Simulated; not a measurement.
# Bi2In2I2Se4, r2SCAN: a self-consistent calculation at fixed positions

Program: an electronic-structure code (development build), plane waves with its own PAW datasets. The cell is a known structure type with other elements put in, at an estimated volume. It was generated, and needn't be a real material.

## Input

Lengths are in Å, energies in eV and positions fractional. Keys for the starting density, mixing and convergence are left out.

```yaml
crystal:
  lattice:
    - [0.0, 4.239176, 0.0]
    - [6.906357, -2.119588, 0.0]
    - [0.158312, 0.0, -10.306496]
  atoms:
    - { symbol: Bi, position: [0.28679, 0.57358, 0.31286] }
    - { symbol: Bi, position: [0.71321, 0.42642, 0.68714] }
    - { symbol: In, position: [0.0, 0.0, 0.5] }
    - { symbol: In, position: [0.0, 0.0, 0.0] }
    - { symbol: I, position: [0.36088, 0.72176, 0.9234] }
    - { symbol: I, position: [0.63912, 0.27824, 0.0766] }
    - { symbol: Se, position: [0.92128, 0.84256, 0.25835] }
    - { symbol: Se, position: [0.07872, 0.15744, 0.74165] }
    - { symbol: Se, position: [0.35803, 0.71606, 0.55798] }
    - { symbol: Se, position: [0.64197, 0.28394, 0.44202] }
kpoints:
  mp_grid: { grid: [5, 3, 2], shift: [0.5, 0.0, 0.0] }
magnetization:
  spin_polarized: false
scf:
  occupations: { method: fermi_dirac }
  lower_state_search: "off"
hamiltonian:
  pseudopotentials: { kind: paw }
  xc: r2scan
basis:
  ecutwfc: 500
```

## Result

- Free energy: -73018.8886 eV per cell, -7301.8889 eV per atom (its zero depends on the PAW datasets)
- Energy extrapolated to zero smearing: -73018.8263 eV per cell
- Valence electrons: 154
- k-points at the start of the run: 16
- Spin: not polarised

Electrons near each atom are the smooth valence density's integral over a sphere (radii in Å: Bi 1.40, In 1.40, I 1.40, Se 1.40). The spheres may overlap, only waves up to 11 Å⁻¹ are summed, and the values aren't ionic charges.

| Atom | Electrons |
|---|---|
| Bi 1 | 12.64 |
| Bi 2 | 12.64 |
| In 3 | 11.34 |
| In 4 | 11.33 |
| I 5 | 15.11 |
| I 6 | 15.11 |
| Se 7 | 15.02 |
| Se 8 | 15.02 |
| Se 9 | 15.00 |
| Se 10 | 15.00 |

Long-wave Fourier components of the smooth valence density, as its integral over the cell times exp(-iG·r), in electrons:

| h k l | d, Å | Re | Im |
|---|---|---|---|
| 0 0 1 | 10.306 | -12.5 | 0.00 |
| 0 1 0 | 6.905 | 4.36 | 0.00 |
| 0 1 1 | 5.778 | 19.2 | 0.00 |
| 0 1 -1 | 5.697 | -1.96 | 0.00 |
| 0 0 2 | 5.153 | 13.7 | 0.00 |
| 0 1 2 | 4.161 | -1.49 | 0.00 |
| 0 1 -2 | 4.100 | 23.2 | 0.00 |
| 1 0 0 | 4.053 | 4.32 | 0.00 |
| 1 -1 0 | 4.053 | 4.32 | 0.00 |
| 1 0 1 | 3.777 | 11.3 | 0.00 |
| 1 -1 -1 | 3.777 | 11.3 | 0.00 |
| 1 0 -1 | 3.766 | -8.49 | 0.00 |
| 1 -1 1 | 3.766 | -8.49 | 0.00 |
| 0 2 0 | 3.453 | -24.6 | 0.00 |

This state isn't known to be the ground state.
